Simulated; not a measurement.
# Mo4Se8GaS, a composed functional: a self-consistent calculation at fixed positions

Program: an electronic-structure code (development build), plane waves with its own PAW datasets. The cell is a crystal's, with a point defect. It was generated, and needn't be a real material.

## Input

Lengths are in Å, energies in eV and positions fractional. Keys for the starting density, mixing and convergence are left out.

```yaml
crystal:
  lattice:
    - [3.721884, 2.207892, 6.096387]
    - [-3.775639, 2.196798, 6.133747]
    - [-0.036485, -4.281253, 6.070807]
  atoms:
    - { symbol: Mo, position: [0.45218, 0.360901, 0.373814] }
    - { symbol: Mo, position: [0.369831, 0.78859, 0.41897] }
    - { symbol: Mo, position: [0.392436, 0.423164, 0.776346] }
    - { symbol: Mo, position: [0.795341, 0.42217, 0.387458] }
    - { symbol: Se, position: [0.650279, 0.618214, 0.62523] }
    - { symbol: Se, position: [0.645938, 0.110849, 0.618961] }
    - { symbol: Se, position: [0.660762, 0.648539, 0.072394] }
    - { symbol: Se, position: [0.041887, 0.636772, 0.675025] }
    - { symbol: Se, position: [0.141535, 0.128236, 0.134942] }
    - { symbol: Se, position: [0.108734, 0.565457, 0.151384] }
    - { symbol: Se, position: [0.159937, 0.162878, 0.582011] }
    - { symbol: Se, position: [0.59436, 0.126075, 0.133417] }
    - { symbol: Ga, position: [0.987017, 0.003494, 0.980732] }
    - { symbol: S, position: [0.052933, 0.273084, 0.840201] }
kpoints:
  mp_grid: { grid: [3, 3, 3], shift: [0.5, 0.5, 0.0] }
magnetization:
  spin_polarized: false
scf:
  occupations: { method: fermi_dirac }
  lower_state_search: "off"
hamiltonian:
  pseudopotentials: { kind: paw }
  xc: { exchange: { rpbe: 0.7, slater: 0.3 }, correlation: lda }
basis:
  ecutwfc: 420
```

## Result

- Free energy: -68324.8917 eV per cell, -4880.3494 eV per atom (its zero depends on the PAW datasets)
- Energy extrapolated to zero smearing: -68324.7649 eV per cell
- Valence electrons: 203
- k-points at the start of the run: 14
- Spin: not polarised

Electrons near each atom are the smooth valence density's integral over a sphere (radii in Å: Mo 1.40, Se 1.40, Ga 1.40, S 1.32). The spheres may overlap, only waves up to 11 Å⁻¹ are summed, and the values aren't ionic charges.

| Atom | Electrons |
|---|---|
| Mo 1 | 12.63 |
| Mo 2 | 12.49 |
| Mo 3 | 12.63 |
| Mo 4 | 12.82 |
| Se 5 | 15.26 |
| Se 6 | 15.30 |
| Se 7 | 15.07 |
| Se 8 | 15.12 |
| Se 9 | 15.22 |
| Se 10 | 15.04 |
| Se 11 | 15.36 |
| Se 12 | 15.06 |
| Ga 13 | 12.60 |
| S 14 | 6.15 |

Long-wave Fourier components of the smooth valence density, as its integral over the cell times exp(-iG·r), in electrons:

| h k l | d, Å | Re | Im |
|---|---|---|---|
| 0 1 0 | 6.140 | -18.2 | -17.9 |
| 1 0 0 | 6.121 | -4.35 | -1.60 |
| 1 1 1 | 6.100 | -14.4 | 8.07 |
| 0 0 1 | 6.085 | -11.0 | -4.48 |
| 1 1 0 | 5.324 | -2.27 | -3.61 |
| 0 1 1 | 5.303 | 10.0 | -1.24 |
| 1 0 1 | 5.251 | 19.0 | 5.78 |
| 1 2 1 | 3.765 | 11.7 | -17.0 |
| 1 0 -1 | 3.749 | 20.2 | -5.34 |
| 1 -1 0 | 3.749 | 15.7 | -8.49 |
| 0 1 -1 | 3.740 | 17.6 | 5.69 |
| 2 1 1 | 3.738 | 16.6 | -4.54 |
| 1 1 2 | 3.714 | 17.5 | 1.08 |
| 1 2 0 | 3.212 | 23.2 | -5.88 |

This state isn't known to be the ground state.
